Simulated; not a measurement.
# Eu4Pd2Si6, PBE: a self-consistent calculation at fixed positions

Program: an electronic-structure code (development build), plane waves with its own PAW datasets. The cell is strained, with displaced atoms. It was generated, and needn't be a real material.

## Input

Lengths are in Å, energies in eV and positions fractional. Keys for the starting density, mixing and convergence are left out.

```yaml
crystal:
  lattice:
    - [4.243019, 7.365135, 0.040434]
    - [-4.059241, 7.25903, 0.037203]
    - [0.001693, 0.023486, 4.266386]
  atoms:
    - { symbol: Eu, position: [0.493997, 0.497452, 0.007396] }
    - { symbol: Eu, position: [0.515107, 0.995593, 0.989296] }
    - { symbol: Eu, position: [0.996825, 0.487461, 0.002784] }
    - { symbol: Pd, position: [0.318802, 0.334643, 0.483414] }
    - { symbol: Pd, position: [0.651923, 0.672593, 0.50761] }
    - { symbol: Si, position: [0.166583, 0.160076, 0.49808] }
    - { symbol: Si, position: [0.841802, 0.321409, 0.515178] }
    - { symbol: Si, position: [0.68804, 0.165326, 0.49222] }
    - { symbol: Si, position: [0.832309, 0.824695, 0.479462] }
    - { symbol: Si, position: [0.154867, 0.666512, 0.528379] }
    - { symbol: Si, position: [0.34385, 0.845551, 0.492476] }
    - { symbol: Eu, position: [0.9995, 0.997519, 0.002286] }
kpoints:
  mp_grid: { grid: [3, 3, 4], shift: [0.0, 0.0, 0.5] }
magnetization:
  spin_polarized: false
scf:
  occupations: { method: fermi_dirac }
  lower_state_search: "off"
hamiltonian:
  pseudopotentials: { kind: paw }
  xc: pbe
basis:
  ecutwfc: 420
```

## Result

- Free energy: -52809.2616 eV per cell, -4400.7718 eV per atom (its zero depends on the PAW datasets)
- Energy extrapolated to zero smearing: -52807.5340 eV per cell
- Valence electrons: 128
- k-points at the start of the run: 18
- Spin: not polarised

Electrons near each atom are the smooth valence density's integral over a sphere (radii in Å: Eu 1.40, Pd 1.40, Si 1.40). The spheres may overlap, only waves up to 11 Å⁻¹ are summed, and the values aren't ionic charges.

| Atom | Electrons |
|---|---|
| Eu 1 | 14.68 |
| Eu 2 | 14.70 |
| Eu 3 | 14.71 |
| Pd 4 | 17.43 |
| Pd 5 | 17.53 |
| Si 6 | 3.60 |
| Si 7 | 3.53 |
| Si 8 | 3.44 |
| Si 9 | 3.46 |
| Si 10 | 3.41 |
| Si 11 | 3.58 |
| Eu 12 | 14.74 |

Long-wave Fourier components of the smooth valence density, as its integral over the cell times exp(-iG·r), in electrons:

| h k l | d, Å | Re | Im |
|---|---|---|---|
| 1 1 0 | 7.310 | -13.9 | -1.00 |
| 1 0 0 | 7.298 | -12.7 | 0.03 |
| 0 1 0 | 7.141 | -12.5 | -0.48 |
| 0 0 1 | 4.266 | 7.85 | -0.87 |
| 2 1 0 | 4.250 | 24.1 | 1.38 |
| 1 2 0 | 4.157 | 24.0 | 2.00 |
| 1 -1 0 | 4.150 | 24.2 | 5.83 |
| 1 1 1 | 3.702 | 13.9 | 1.27 |
| 1 0 1 | 3.693 | 9.90 | 1.76 |
| 1 0 -1 | 3.674 | 13.0 | 2.07 |
| 0 1 1 | 3.670 | 9.33 | 0.48 |
| 1 1 -1 | 3.667 | 10.5 | 2.19 |
| 2 2 0 | 3.655 | 26.7 | 0.71 |
| 0 1 -1 | 3.655 | 12.8 | -2.11 |

This state isn't known to be the ground state.
